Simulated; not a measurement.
# AsBO4, BLYP: a self-consistent calculation at fixed positions

Program: an electronic-structure code (development build), plane waves with its own PAW datasets. The cell is a known structure type with other elements put in, then strained and with its atoms displaced. It was generated, and needn't be a real material.

## Input

Lengths are in Å, energies in eV and positions fractional. Keys for the starting density, mixing and convergence are left out.

```yaml
crystal:
  lattice:
    - [0.049217, 4.203353, -0.02291]
    - [4.397754, 0.049217, 0.00313]
    - [2.221087, 2.143843, -3.307924]
  atoms:
    - { symbol: As, position: [0.991152, 0.018095, 0.98646] }
    - { symbol: B, position: [0.752079, 0.287894, 0.52607] }
    - { symbol: O, position: [0.380518, 0.27542, 0.745294] }
    - { symbol: O, position: [0.680054, 0.123946, 0.297689] }
    - { symbol: O, position: [0.952281, 0.041916, 0.685983] }
    - { symbol: O, position: [0.005075, 0.593959, 0.225422] }
kpoints:
  mp_grid: { grid: [5, 5, 6], shift: [0.0, 0.0, 0.0] }
magnetization:
  spin_polarized: false
scf:
  occupations: { method: gaussian, width: 0.0257 }
  lower_state_search: "off"
hamiltonian:
  pseudopotentials: { kind: paw }
  xc: blyp
basis:
  ecutwfc: 420
```

## Result

- Free energy: -7294.7692 eV per cell, -1215.7949 eV per atom (its zero depends on the PAW datasets)
- Energy extrapolated to zero smearing: -7294.7692 eV per cell
- Valence electrons: 42
- k-points at the start of the run: 76
- Spin: not polarised

Electrons near each atom are the smooth valence density's integral over a sphere (radii in Å: As 1.40, B 1.15, O 0.95). The spheres may overlap, only waves up to 11 Å⁻¹ are summed, and the values aren't ionic charges.

| Atom | Electrons |
|---|---|
| As 1 | 19.40 |
| B 2 | 5.72 |
| O 3 | 6.29 |
| O 4 | 5.91 |
| O 5 | 6.49 |
| O 6 | 6.18 |

Long-wave Fourier components of the smooth valence density, as its integral over the cell times exp(-iG·r), in electrons:

| h k l | d, Å | Re | Im |
|---|---|---|---|
| 0 1 0 | 3.661 | 13.9 | -9.64 |
| 0 1 1 | 3.656 | 13.3 | 7.48 |
| 1 0 1 | 3.562 | 16.2 | -3.85 |
| 1 0 0 | 3.527 | 14.6 | 4.39 |
| 0 0 1 | 3.298 | 6.33 | 0.95 |
| 1 1 1 | 3.073 | 8.94 | 3.66 |
| 1 -1 0 | 3.004 | 7.91 | 0.22 |
| 1 1 2 | 2.256 | 8.81 | -8.37 |
| 1 1 0 | 2.241 | 8.41 | 7.97 |
| 1 -1 1 | 2.231 | 7.27 | 12.5 |
| 1 -1 -1 | 2.211 | 8.06 | -12.2 |
| 0 2 1 | 2.198 | 1.44 | -2.29 |
| 2 0 1 | 2.101 | 0.37 | 2.80 |
| 0 1 -1 | 1.968 | 1.42 | -2.54 |

This state isn't known to be the ground state.
